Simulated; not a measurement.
# Sb4As2S4, PBE: a self-consistent calculation at fixed positions

Program: an electronic-structure code (development build), plane waves with its own PAW datasets. The cell is strained, with displaced atoms. It was generated, and needn't be a real material.

## Input

Lengths are in Å, energies in eV and positions fractional. Keys for the starting density, mixing and convergence are left out.

```yaml
crystal:
  lattice:
    - [0.120229, 3.838736, 0.010714]
    - [5.287818, -1.756137, -0.047015]
    - [0.100745, 1.887366, -10.836379]
  atoms:
    - { symbol: Sb, position: [0.938508, 0.781654, 0.839248] }
    - { symbol: Sb, position: [0.028016, 0.279647, 0.198398] }
    - { symbol: Sb, position: [0.78266, 0.200576, 0.619576] }
    - { symbol: Sb, position: [0.272529, 0.778971, 0.405178] }
    - { symbol: As, position: [0.36135, 0.792653, 0.974143] }
    - { symbol: As, position: [0.645994, 0.246355, 0.998909] }
    - { symbol: S, position: [0.21474, 0.207008, 0.782298] }
    - { symbol: S, position: [0.757355, 0.872329, 0.234181] }
    - { symbol: S, position: [0.554234, 0.789871, 0.604045] }
    - { symbol: S, position: [0.400076, 0.199513, 0.420249] }
kpoints:
  mp_grid: { grid: [5, 4, 2], shift: [0.5, 0.5, 0.0] }
magnetization:
  spin_polarized: false
scf:
  occupations: { method: fermi_dirac }
  lower_state_search: "off"
hamiltonian:
  pseudopotentials: { kind: paw }
  xc: pbe
basis:
  ecutwfc: 420
```

## Result

- Free energy: -39256.4145 eV per cell, -3925.6415 eV per atom (its zero depends on the PAW datasets)
- Energy extrapolated to zero smearing: -39256.4053 eV per cell
- Valence electrons: 114
- k-points at the start of the run: 20
- Spin: not polarised

Electrons near each atom are the smooth valence density's integral over a sphere (radii in Å: Sb 1.40, As 1.40, S 1.32). The spheres may overlap, only waves up to 11 Å⁻¹ are summed, and the values aren't ionic charges.

| Atom | Electrons |
|---|---|
| Sb 1 | 13.38 |
| Sb 2 | 13.15 |
| Sb 3 | 13.19 |
| Sb 4 | 13.22 |
| As 5 | 14.33 |
| As 6 | 13.91 |
| S 7 | 5.43 |
| S 8 | 5.56 |
| S 9 | 5.51 |
| S 10 | 5.46 |

Long-wave Fourier components of the smooth valence density, as its integral over the cell times exp(-iG·r), in electrons:

| h k l | d, Å | Re | Im |
|---|---|---|---|
| 0 0 1 | 10.841 | 10.9 | 3.33 |
| 0 0 2 | 5.420 | 10.4 | 7.42 |
| 0 1 0 | 5.340 | 16.8 | -1.13 |
| 0 1 1 | 4.813 | -7.73 | 4.16 |
| 0 1 -1 | 4.768 | 4.13 | -3.67 |
| 0 1 2 | 3.827 | -27.8 | 8.06 |
| 0 1 -2 | 3.782 | 32.2 | 2.89 |
| 1 0 0 | 3.630 | 1.00 | 1.45 |
| 1 0 1 | 3.628 | -12.0 | 2.85 |
| 0 0 3 | 3.614 | 9.26 | 10.4 |
| 1 -1 0 | 3.498 | -25.0 | 6.29 |
| 1 -1 1 | 3.487 | 9.42 | -2.80 |
| 1 0 -1 | 3.283 | 9.03 | 3.65 |
| 1 0 2 | 3.277 | -7.00 | -5.51 |

This state isn't known to be the ground state.
